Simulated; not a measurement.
# Ag2S4Cu2, PBEsol: a self-consistent calculation at fixed positions

Program: an electronic-structure code (development build), plane waves with its own PAW datasets. The cell is a known structure type with other elements put in, at an estimated volume. It was generated, and needn't be a real material.

## Input

Lengths are in Å, energies in eV and positions fractional. Keys for the starting density, mixing and convergence are left out.

```yaml
crystal:
  lattice:
    - [0.0, 5.680091, 0.0]
    - [5.680091, 0.0, 0.0]
    - [2.840046, 2.840046, -5.168281]
  atoms:
    - { symbol: Ag, position: [0.0, 0.0, 0.0] }
    - { symbol: Ag, position: [0.75, 0.25, 0.5] }
    - { symbol: S, position: [0.375, 0.415, 0.75] }
    - { symbol: S, position: [0.585, 0.125, 0.25] }
    - { symbol: S, position: [0.875, 0.835, 0.75] }
    - { symbol: S, position: [0.165, 0.625, 0.25] }
    - { symbol: Cu, position: [0.5, 0.5, 0.0] }
    - { symbol: Cu, position: [0.25, 0.75, 0.5] }
kpoints:
  mp_grid: { grid: [4, 4, 4], shift: [0.0, 0.0, 0.5] }
magnetization:
  spin_polarized: false
scf:
  occupations: { method: cold, width: 0.1654 }
  lower_state_search: "off"
hamiltonian:
  pseudopotentials: { kind: paw }
  xc: pbesol
basis:
  ecutwfc: 420
```

## Result

- Free energy: -31761.7024 eV per cell, -3970.2128 eV per atom (its zero depends on the PAW datasets)
- Energy extrapolated to zero smearing: -31761.6996 eV per cell
- Valence electrons: 100
- k-points at the start of the run: 11
- Spin: not polarised

Electrons near each atom are the smooth valence density's integral over a sphere (radii in Å: Ag 1.40, S 1.32, Cu 1.40). The spheres may overlap, only waves up to 11 Å⁻¹ are summed, and the values aren't ionic charges.

| Atom | Electrons |
|---|---|
| Ag 1 | 18.00 |
| Ag 2 | 18.00 |
| S 3 | 5.28 |
| S 4 | 5.28 |
| S 5 | 5.28 |
| S 6 | 5.28 |
| Cu 7 | 18.78 |
| Cu 8 | 18.78 |

Long-wave Fourier components of the smooth valence density, as its integral over the cell times exp(-iG·r), in electrons:

| h k l | d, Å | Re | Im |
|---|---|---|---|
| 0 1 1 | 4.978 | -2.43 | -2.43 |
| 1 0 1 | 4.978 | -2.43 | 2.43 |
| 0 1 0 | 4.978 | -2.43 | 2.43 |
| 1 0 0 | 4.978 | -2.43 | -2.43 |
| 1 1 0 | 3.171 | 55.8 | 10.9 |
| 1 1 2 | 3.171 | 55.8 | -10.9 |
| 1 -1 1 | 3.171 | 55.8 | 10.9 |
| 1 -1 -1 | 3.171 | 55.8 | -10.9 |
| 0 1 2 | 2.946 | -1.05 | 1.05 |
| 0 1 -1 | 2.946 | -1.05 | -1.05 |
| 1 0 2 | 2.946 | -1.05 | -1.05 |
| 1 0 -1 | 2.946 | -1.05 | 1.05 |
| 0 2 1 | 2.840 | 43.7 | 0.00 |
| 2 0 1 | 2.840 | 43.7 | 0.00 |

This state isn't known to be the ground state.
